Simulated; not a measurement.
# Pd2AsGa3Tm2, LDA: a self-consistent calculation at fixed positions

Program: an electronic-structure code (development build), plane waves with its own PAW datasets. The cell is a crystal's, with a point defect. It was generated, and needn't be a real material.

## Input

Lengths are in Å, energies in eV and positions fractional. Keys for the starting density, mixing and convergence are left out.

```yaml
crystal:
  lattice:
    - [4.531327, 0.096533, -0.162573]
    - [2.15504, -5.132438, 0.030312]
    - [0.245465, 0.147039, -6.753144]
  atoms:
    - { symbol: Pd, position: [0.818369, 0.370762, 0.763916], spin: 0.5 }
    - { symbol: Pd, position: [0.201586, 0.629582, 0.257901], spin: 0.5 }
    - { symbol: As, position: [0.370637, 0.259007, 0.927146] }
    - { symbol: Ga, position: [0.602326, 0.762588, 0.451359] }
    - { symbol: Ga, position: [0.631605, 0.764484, 0.043954] }
    - { symbol: Ga, position: [0.34006, 0.297765, 0.55598] }
    - { symbol: Tm, position: [0.093705, 0.768728, 0.747275], spin: -1.0 }
    - { symbol: Tm, position: [0.879042, 0.189906, 0.214768], spin: -1.0 }
kpoints:
  mp_grid: { grid: [4, 4, 3], shift: [0.0, 0.5, 0.0] }
magnetization:
  spin_polarized: true
  magnetic_field: -51.86
scf:
  occupations: { method: fermi_dirac }
hamiltonian:
  pseudopotentials: { kind: paw }
  xc: lda
basis:
  ecutwfc: 420
```

## Result

- Free energy: -54953.6142 eV per cell, -6869.2018 eV per atom (its zero depends on the PAW datasets)
- Energy extrapolated to zero smearing: -54953.2699 eV per cell
- Valence electrons: 136
- k-points at the start of the run: 24
- Spin: collinear
- Total spin moment of the cell: about -2.6 μB

Electrons near each atom are the smooth valence density's integral over a sphere (radii in Å: Pd 1.40, As 1.40, Ga 1.40, Tm 1.40). The spheres may overlap, only waves up to 11 Å⁻¹ are summed, and the values aren't ionic charges. The spin moments are the program's own, from other spheres that don't overlap.

| Atom | Electrons | Spin moment, μB |
|---|---|---|
| Pd 1 | 17.40 | 0.00 |
| Pd 2 | 17.31 | -0.01 |
| As 3 | 14.16 | 0.00 |
| Ga 4 | 11.98 | 0.00 |
| Ga 5 | 12.05 | 0.00 |
| Ga 6 | 12.14 | 0.00 |
| Tm 7 | 20.96 | -1.29 |
| Tm 8 | 20.83 | -1.29 |

Long-wave Fourier components of the smooth valence density, as its integral over the cell times exp(-iG·r), in electrons:

| h k l | d, Å | Re | Im |
|---|---|---|---|
| 0 0 1 | 6.736 | 6.00 | 3.78 |
| 0 1 0 | 5.174 | -13.8 | 0.23 |
| 1 0 0 | 4.204 | 9.39 | -1.70 |
| 0 1 -1 | 4.187 | 3.06 | -0.31 |
| 1 1 0 | 4.082 | 10.4 | 7.86 |
| 0 1 1 | 4.024 | 3.90 | -12.8 |
| 1 0 1 | 3.707 | 8.98 | 9.23 |
| 1 1 1 | 3.567 | -5.40 | -9.10 |
| 1 0 -1 | 3.441 | -4.88 | 3.69 |
| 1 1 -1 | 3.419 | 7.75 | 5.04 |
| 0 0 2 | 3.368 | -26.9 | -1.53 |
| 0 1 -2 | 2.877 | 10.5 | 3.22 |
| 1 -1 0 | 2.797 | -6.47 | 7.18 |
| 0 1 2 | 2.771 | 3.83 | -3.36 |

This state isn't known to be the ground state. An open f shell has many self-consistent states, and a run often ends in a higher one.
